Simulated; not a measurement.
# P8Pa6, r2SCAN: a self-consistent calculation at fixed positions

Program: an electronic-structure code (development build), plane waves with its own PAW datasets. The cell is strained, with displaced atoms. It was generated, and needn't be a real material.

## Input

Lengths are in Å, energies in eV and positions fractional. Keys for the starting density, mixing and convergence are left out.

```yaml
crystal:
  lattice:
    - [-4.190217, 4.081059, 4.177431]
    - [4.089299, -4.04823, 4.043684]
    - [4.176119, 4.034132, -4.144602]
  atoms:
    - { symbol: P, position: [0.17969, 0.15983, 0.195877] }
    - { symbol: P, position: [0.825341, 0.51254, 0.020097] }
    - { symbol: P, position: [0.502232, 0.00927, 0.343493] }
    - { symbol: P, position: [0.992357, 0.796119, 0.492933] }
    - { symbol: P, position: [0.339337, 0.506072, 0.000158] }
    - { symbol: P, position: [0.687952, 0.676828, 0.685609] }
    - { symbol: P, position: [0.025185, 0.365799, 0.525893] }
    - { symbol: P, position: [0.504565, 0.002725, 0.831856] }
    - { symbol: Pa, position: [0.272771, 0.616766, 0.406874] }
    - { symbol: Pa, position: [0.38709, 0.228293, 0.607931] }
    - { symbol: Pa, position: [0.745783, 0.879272, 0.105004] }
    - { symbol: Pa, position: [0.132908, 0.729914, 0.830981] }
    - { symbol: Pa, position: [0.624331, 0.366451, 0.259515] }
    - { symbol: Pa, position: [0.878442, 0.121183, 0.775845] }
kpoints:
  mp_grid: { grid: [3, 3, 3], shift: [0.0, 0.0, 0.5] }
magnetization:
  spin_polarized: false
scf:
  occupations: { method: fermi_dirac }
  lower_state_search: "off"
hamiltonian:
  pseudopotentials: { kind: paw }
  xc: r2scan
basis:
  ecutwfc: 500
```

## Result

- Free energy: -88034.5298 eV per cell, -6288.1807 eV per atom (its zero depends on the PAW datasets)
- Energy extrapolated to zero smearing: -88034.2637 eV per cell
- Valence electrons: 118
- k-points at the start of the run: 14
- Spin: not polarised

Electrons near each atom are the smooth valence density's integral over a sphere (radii in Å: P 1.39, Pa 1.40). The spheres may overlap, only waves up to 11 Å⁻¹ are summed, and the values aren't ionic charges.

| Atom | Electrons |
|---|---|
| P 1 | 4.98 |
| P 2 | 4.73 |
| P 3 | 4.88 |
| P 4 | 4.95 |
| P 5 | 4.75 |
| P 6 | 5.00 |
| P 7 | 5.09 |
| P 8 | 5.10 |
| Pa 9 | 9.82 |
| Pa 10 | 9.86 |
| Pa 11 | 9.79 |
| Pa 12 | 9.98 |
| Pa 13 | 9.81 |
| Pa 14 | 9.72 |

Long-wave Fourier components of the smooth valence density, as the integral over the cell of the density times exp(-iG·r), in electrons:

| h k l | d, Å | Re | Im |
|---|---|---|---|
| 1 0 -1 | 5.900 | -0.17 | 2.88 |
| 1 -1 0 | 5.800 | -2.07 | 0.05 |
| 1 0 0 | 5.798 | -2.55 | 0.11 |
| 0 0 1 | 5.780 | -2.74 | 3.19 |
| 0 1 0 | 5.757 | -0.66 | 0.49 |
| 0 1 -1 | 5.752 | 7.43 | -0.84 |
| 1 -1 -1 | 4.132 | 3.87 | 7.23 |
| 1 1 -1 | 4.109 | 2.71 | -2.11 |
| 1 -1 1 | 4.058 | 0.87 | 0.66 |
| 2 -1 -1 | 3.396 | -0.39 | 13.3 |
| 2 0 -1 | 3.390 | 1.18 | -10.1 |
| 1 0 -2 | 3.379 | -6.44 | -9.78 |
| 1 1 -2 | 3.368 | -6.75 | -12.2 |
| 2 -1 0 | 3.356 | -2.58 | 13.1 |

This state isn't known to be the ground state.
